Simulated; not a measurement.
# Ni4Tb4Pb2, PBE: a self-consistent calculation at fixed positions

Program: an electronic-structure code (development build), plane waves with its own PAW datasets. The cell is a known structure type with other elements put in, then strained and with its atoms displaced. It was generated, and needn't be a real material.

## Input

Lengths are in Å, energies in eV and positions fractional. Keys for the starting density, mixing and convergence are left out.

```yaml
crystal:
  lattice:
    - [7.669019, -0.022612, 0.020364]
    - [-0.022612, 7.552237, 0.057986]
    - [0.010303, 0.029339, 3.80128]
  atoms:
    - { symbol: Ni, position: [0.382105, 0.893886, 0.985182] }
    - { symbol: Ni, position: [0.108704, 0.370142, 0.034791] }
    - { symbol: Ni, position: [0.610326, 0.126693, 0.084035] }
    - { symbol: Ni, position: [0.88125, 0.632598, 0.026571] }
    - { symbol: Tb, position: [0.191566, 0.696017, 0.438864] }
    - { symbol: Tb, position: [0.323187, 0.168255, 0.464565] }
    - { symbol: Tb, position: [0.846031, 0.332935, 0.495049] }
    - { symbol: Tb, position: [0.663963, 0.83759, 0.473617] }
    - { symbol: Pb, position: [0.011295, 0.973198, 0.050199] }
    - { symbol: Pb, position: [0.511387, 0.477882, 0.063812] }
kpoints:
  mp_grid: { grid: [3, 3, 5], shift: [0.0, 0.5, 0.5] }
magnetization:
  spin_polarized: false
scf:
  occupations: { method: fermi_dirac }
  lower_state_search: "off"
hamiltonian:
  pseudopotentials: { kind: paw }
  xc: pbe
basis:
  ecutwfc: 420
```

## Result

- Free energy: -86929.7067 eV per cell, -8692.9707 eV per atom (its zero depends on the PAW datasets)
- Energy extrapolated to zero smearing: -86928.0387 eV per cell
- Valence electrons: 176
- k-points at the start of the run: 23
- Spin: not polarised

Electrons near each atom are the smooth valence density's integral over a sphere (radii in Å: Ni 1.38, Tb 1.40, Pb 1.40). The spheres may overlap, only waves up to 11 Å⁻¹ are summed, and the values aren't ionic charges.

| Atom | Electrons |
|---|---|
| Ni 1 | 17.61 |
| Ni 2 | 17.48 |
| Ni 3 | 17.58 |
| Ni 4 | 17.47 |
| Tb 5 | 16.94 |
| Tb 6 | 16.96 |
| Tb 7 | 16.89 |
| Tb 8 | 16.90 |
| Pb 9 | 12.15 |
| Pb 10 | 12.10 |

Long-wave Fourier components of the smooth valence density, as its integral over the cell times exp(-iG·r), in electrons:

| h k l | d, Å | Re | Im |
|---|---|---|---|
| 1 0 0 | 7.669 | -0.51 | -2.37 |
| 0 1 0 | 7.551 | 5.31 | -0.10 |
| 1 -1 0 | 5.397 | -27.2 | -6.18 |
| 1 1 0 | 5.365 | -27.0 | -3.45 |
| 2 0 0 | 3.834 | -2.86 | 0.24 |
| 0 0 1 | 3.801 | 21.9 | -29.4 |
| 0 2 0 | 3.776 | -12.1 | 8.89 |
| 2 -1 0 | 3.427 | 1.62 | 2.94 |
| 0 1 1 | 3.416 | -4.48 | 0.25 |
| 1 0 1 | 3.413 | 2.37 | 1.40 |
| 2 1 0 | 3.411 | -4.63 | -8.16 |
| 1 0 -1 | 3.398 | 1.56 | -1.55 |
| 1 -2 0 | 3.396 | -7.02 | -2.15 |
| 1 2 0 | 3.379 | -3.82 | 6.28 |

This state isn't known to be the ground state.
